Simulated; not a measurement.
# Eu2Rh3B5, r2SCAN: a self-consistent calculation at fixed positions

Program: an electronic-structure code (development build), plane waves with its own PAW datasets. The cell is a known structure type with other elements put in, at an estimated volume. It was generated, and needn't be a real material.

## Input

Lengths are in Å, energies in eV and positions fractional. Keys for the starting density, mixing and convergence are left out.

```yaml
crystal:
  lattice:
    - [0.0, 4.122784, 0.0]
    - [0.655098, -2.061392, 5.37964]
    - [6.714335, -2.061392, 0.0]
  atoms:
    - { symbol: Eu, position: [0.0527, 0.4389, 0.2321] }
    - { symbol: Eu, position: [0.3817, 0.5611, 0.7679] }
    - { symbol: Rh, position: [0.868, 0.8641, 0.4043] }
    - { symbol: Rh, position: [0.5996, 0.1359, 0.5957] }
    - { symbol: B, position: [0.474, 0.065, 0.879] }
    - { symbol: B, position: [0.53, 0.935, 0.121] }
    - { symbol: Rh, position: [0.0, 0.0, 0.0] }
    - { symbol: B, position: [0.733, 0.5, 0.5] }
    - { symbol: B, position: [0.358, 0.977, 0.313] }
    - { symbol: B, position: [0.068, 0.023, 0.687] }
kpoints:
  mp_grid: { grid: [5, 4, 3], shift: [0.0, 0.5, 0.0] }
magnetization:
  spin_polarized: false
scf:
  occupations: { method: gaussian, width: 0.0232 }
  lower_state_search: standard
hamiltonian:
  pseudopotentials: { kind: paw }
  xc: r2scan
basis:
  ecutwfc: 500
```

## Result

- Free energy: -37578.6284 eV per cell, -3757.8628 eV per atom (its zero depends on the PAW datasets)
- Energy extrapolated to zero smearing: -37578.6246 eV per cell
- Valence electrons: 100
- k-points at the start of the run: 30
- Spin: not polarised

Electrons near each atom are the smooth valence density's integral over a sphere (radii in Å: Eu 1.40, Rh 1.40, B 1.15). The spheres may overlap, only waves up to 11 Å⁻¹ are summed, and the values aren't ionic charges.

| Atom | Electrons |
|---|---|
| Eu 1 | 14.71 |
| Eu 2 | 14.71 |
| Rh 3 | 16.72 |
| Rh 4 | 16.72 |
| B 5 | 3.18 |
| B 6 | 3.18 |
| Rh 7 | 16.55 |
| B 8 | 2.95 |
| B 9 | 2.93 |
| B 10 | 2.93 |

Long-wave Fourier components of the smooth valence density, as its integral over the cell times exp(-iG·r), in electrons:

| h k l | d, Å | Re | Im |
|---|---|---|---|
| 0 0 1 | 6.665 | -7.57 | 0.00 |
| 0 1 0 | 5.380 | 14.9 | 0.00 |
| 0 1 1 | 4.458 | 3.69 | 0.00 |
| 0 1 -1 | 3.959 | -4.11 | 0.00 |
| 1 0 0 | 3.742 | 10.0 | 4.87 |
| 1 -1 -1 | 3.742 | 10.0 | 4.87 |
| 1 0 -1 | 3.657 | 6.65 | 11.0 |
| 1 -1 0 | 3.657 | 6.65 | 11.0 |
| 0 0 2 | 3.333 | -0.94 | 0.00 |
| 0 1 2 | 3.000 | 14.3 | 0.00 |
| 1 0 1 | 2.974 | 14.2 | -36.4 |
| 1 -1 -2 | 2.974 | 14.2 | -36.4 |
| 1 0 -2 | 2.849 | 7.32 | 6.83 |
| 1 -1 1 | 2.849 | 7.31 | 6.82 |

This state isn't known to be the ground state.
